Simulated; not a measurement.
# Ge12Mn12Lu2, RPBE: a self-consistent calculation at fixed positions

Program: an electronic-structure code (development build), plane waves with its own PAW datasets. The cell is a slab in vacuum. It was generated, and needn't be a real material.

## Input

Lengths are in Å, energies in eV and positions fractional. Keys for the starting density, mixing and convergence are left out.

```yaml
crystal:
  lattice:
    - [8.131743, 0.0, 0.0]
    - [-0.033464, 9.190599, 0.0]
    - [0.0, 0.0, 21.16004727]
  atoms:
    - { symbol: Ge, position: [0.165354, 0.865533, 0.40359616] }
    - { symbol: Ge, position: [0.184941, 0.386716, 0.52416089] }
    - { symbol: Ge, position: [0.825056, 0.862746, 0.40534409] }
    - { symbol: Ge, position: [0.878325, 0.397172, 0.52004798] }
    - { symbol: Ge, position: [0.970769, 0.196254, 0.4153499] }
    - { symbol: Ge, position: [0.009973, 0.730029, 0.53673345] }
    - { symbol: Ge, position: [0.997113, 0.526719, 0.40273041] }
    - { symbol: Ge, position: [0.015206, 0.03877, 0.52548258] }
    - { symbol: Mn, position: [0.258978, 0.381025, 0.40585244] }
    - { symbol: Mn, position: [0.257395, 0.883195, 0.53235776] }
    - { symbol: Mn, position: [0.263714, 0.651464, 0.46513336] }
    - { symbol: Mn, position: [0.295098, 0.158396, 0.59829957] }
    - { symbol: Mn, position: [0.261046, 0.134083, 0.47594782] }
    - { symbol: Mn, position: [0.300574, 0.649609, 0.5942375] }
    - { symbol: Mn, position: [0.769506, 0.129012, 0.47046238] }
    - { symbol: Mn, position: [0.764037, 0.625477, 0.59790307] }
    - { symbol: Mn, position: [0.750525, 0.624777, 0.46405723] }
    - { symbol: Mn, position: [0.773007, 0.131839, 0.58833522] }
    - { symbol: Mn, position: [0.75237, 0.391487, 0.40170043] }
    - { symbol: Mn, position: [0.765907, 0.864926, 0.52085899] }
    - { symbol: Lu, position: [0.516599, 0.870924, 0.41677483] }
    - { symbol: Lu, position: [0.512446, 0.37425, 0.535296] }
    - { symbol: Ge, position: [0.481287, 0.224265, 0.41147943] }
    - { symbol: Ge, position: [0.512524, 0.738438, 0.53757886] }
    - { symbol: Ge, position: [0.491847, 0.571105, 0.4076989] }
    - { symbol: Ge, position: [0.517131, 0.058785, 0.51725521] }
kpoints:
  mp_grid: { grid: [3, 2, 1], shift: [0.5, 0.0, 0.0] }
magnetization:
  spin_polarized: false
scf:
  occupations: { method: fermi_dirac, width: 0.011 }
  lower_state_search: "off"
hamiltonian:
  pseudopotentials: { kind: paw }
  xc: rpbe
efield:
  axis: 3
  dipole_correction: true
  amplitude: -0.076
basis:
  ecutwfc: 420
```

## Result

- Free energy: -127919.4250 eV per cell, -4919.9779 eV per atom (its zero depends on the PAW datasets)
- Energy extrapolated to zero smearing: -127919.4101 eV per cell
- Valence electrons: 398
- k-points at the start of the run: 4
- Spin: not polarised

Electrons near each atom are the smooth valence density's integral over a sphere (radii in Å: Ge 1.40, Mn 1.40, Lu 1.40). The spheres may overlap, only waves up to 11 Å⁻¹ are summed, and the values aren't ionic charges.

| Atom | Electrons |
|---|---|
| Ge 1 | 12.75 |
| Ge 2 | 13.00 |
| Ge 3 | 12.96 |
| Ge 4 | 12.91 |
| Ge 5 | 13.10 |
| Ge 6 | 12.99 |
| Ge 7 | 12.90 |
| Ge 8 | 13.13 |
| Mn 9 | 14.49 |
| Mn 10 | 14.68 |
| Mn 11 | 14.63 |
| Mn 12 | 14.07 |
| Mn 13 | 14.76 |
| Mn 14 | 14.27 |
| Mn 15 | 14.99 |
| Mn 16 | 14.08 |
| Mn 17 | 14.68 |
| Mn 18 | 14.16 |
| Mn 19 | 14.48 |
| Mn 20 | 14.81 |
| Lu 21 | 23.07 |
| Lu 22 | 22.84 |
| Ge 23 | 13.09 |
| Ge 24 | 13.31 |
| Ge 25 | 13.09 |
| Ge 26 | 13.27 |

Long-wave Fourier components of the smooth valence density, as its integral over the cell times exp(-iG·r), in electrons:

| h k l | d, Å | Re | Im |
|---|---|---|---|
| 0 0 1 | 21.160 | -359 | -28.7 |
| 0 0 2 | 10.580 | 255 | 43.8 |
| 0 1 0 | 9.191 | -1.02 | 5.97 |
| 0 1 1 | 8.430 | -2.29 | -0.63 |
| 0 1 -1 | 8.430 | -1.09 | -9.74 |
| 1 0 0 | 8.132 | -24.8 | 3.52 |
| 1 0 1 | 7.590 | 25.8 | -3.81 |
| 1 0 -1 | 7.590 | 18.8 | -2.42 |
| 0 0 3 | 7.053 | -125 | -37.7 |
| 0 1 2 | 6.938 | 9.54 | -3.80 |
| 0 1 -2 | 6.938 | 7.28 | 9.91 |
| 1 0 2 | 6.447 | -21.4 | 2.58 |
| 1 0 -2 | 6.447 | -9.74 | 1.50 |
| 1 -1 0 | 6.101 | 4.26 | 2.42 |

This state isn't known to be the ground state.
